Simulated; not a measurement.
# NaIO3, CAM-B3LYP: a self-consistent calculation at fixed positions

Program: an electronic-structure code (development build), plane waves with its own PAW datasets. The cell is strained, with displaced atoms. It was generated, and needn't be a real material.

## Input

Lengths are in Å, energies in eV and positions fractional. Keys for the starting density, mixing and convergence are left out.

```yaml
crystal:
  lattice:
    - [3.001986, 3.420849, 0.09044]
    - [2.627317, -3.082647, 0.033221]
    - [-0.0871, -0.03638, -4.052316]
  atoms:
    - { symbol: Na, position: [0.022765, 0.972057, 0.981772] }
    - { symbol: I, position: [0.461776, 0.524794, 0.556841] }
    - { symbol: O, position: [0.066603, 0.994169, 0.477902] }
    - { symbol: O, position: [0.53901, 0.035815, 0.968571] }
    - { symbol: O, position: [0.010659, 0.472967, 0.976221] }
kpoints:
  mp_grid: { grid: [3, 3, 3], shift: [0, 0, 0] }
magnetization:
  spin_polarized: false
scf:
  occupations: { method: fermi_dirac }
hamiltonian:
  pseudopotentials: { kind: paw }
  xc: cam_b3lyp
basis:
  ecutwfc: 420
```

## Result

The hybrid ran on the mesh above. Its free energy and density were then corrected to a 4×5×5 mesh, by adding the change that a BLYP run showed between the two meshes.

- Free energy: -10717.4919 eV per cell, -2143.4984 eV per atom (its zero depends on the PAW datasets)
- Valence electrons: 44
- k-points at the start of the run: 14
- Spin: not polarised

Electrons near each atom are the smooth valence density's integral over a sphere (radii in Å: Na 1.40, I 1.40, O 0.95). The spheres may overlap, only waves up to 11 Å⁻¹ are summed, and the values aren't ionic charges.

| Atom | Electrons |
|---|---|
| Na 1 | 9.32 |
| I 2 | 14.43 |
| O 3 | 5.38 |
| O 4 | 5.34 |
| O 5 | 5.35 |

Long-wave Fourier components of the smooth valence density, as its integral over the cell times exp(-iG·r), in electrons:

| h k l | d, Å | Re | Im |
|---|---|---|---|
| 1 0 0 | 4.500 | 0.33 | -5.44 |
| 0 0 1 | 4.049 | 1.17 | 6.18 |
| 0 1 0 | 4.007 | 0.65 | 1.30 |
| 1 -1 0 | 3.234 | 11.3 | 1.02 |
| 1 0 -1 | 3.077 | 11.5 | 7.23 |
| 1 0 1 | 2.947 | 12.1 | 0.43 |
| 0 1 -1 | 2.879 | 11.3 | 0.92 |
| 0 1 1 | 2.818 | 10.6 | -4.90 |
| 1 1 0 | 2.798 | 11.9 | 0.88 |
| 1 -1 -1 | 2.545 | -11.1 | -3.95 |
| 1 -1 1 | 2.510 | -13.5 | -0.77 |
| 1 1 -1 | 2.349 | -10.8 | 0.41 |
| 1 1 1 | 2.258 | -11.4 | 3.84 |
| 2 0 0 | 2.250 | 20.9 | -2.77 |

This state isn't known to be the ground state.
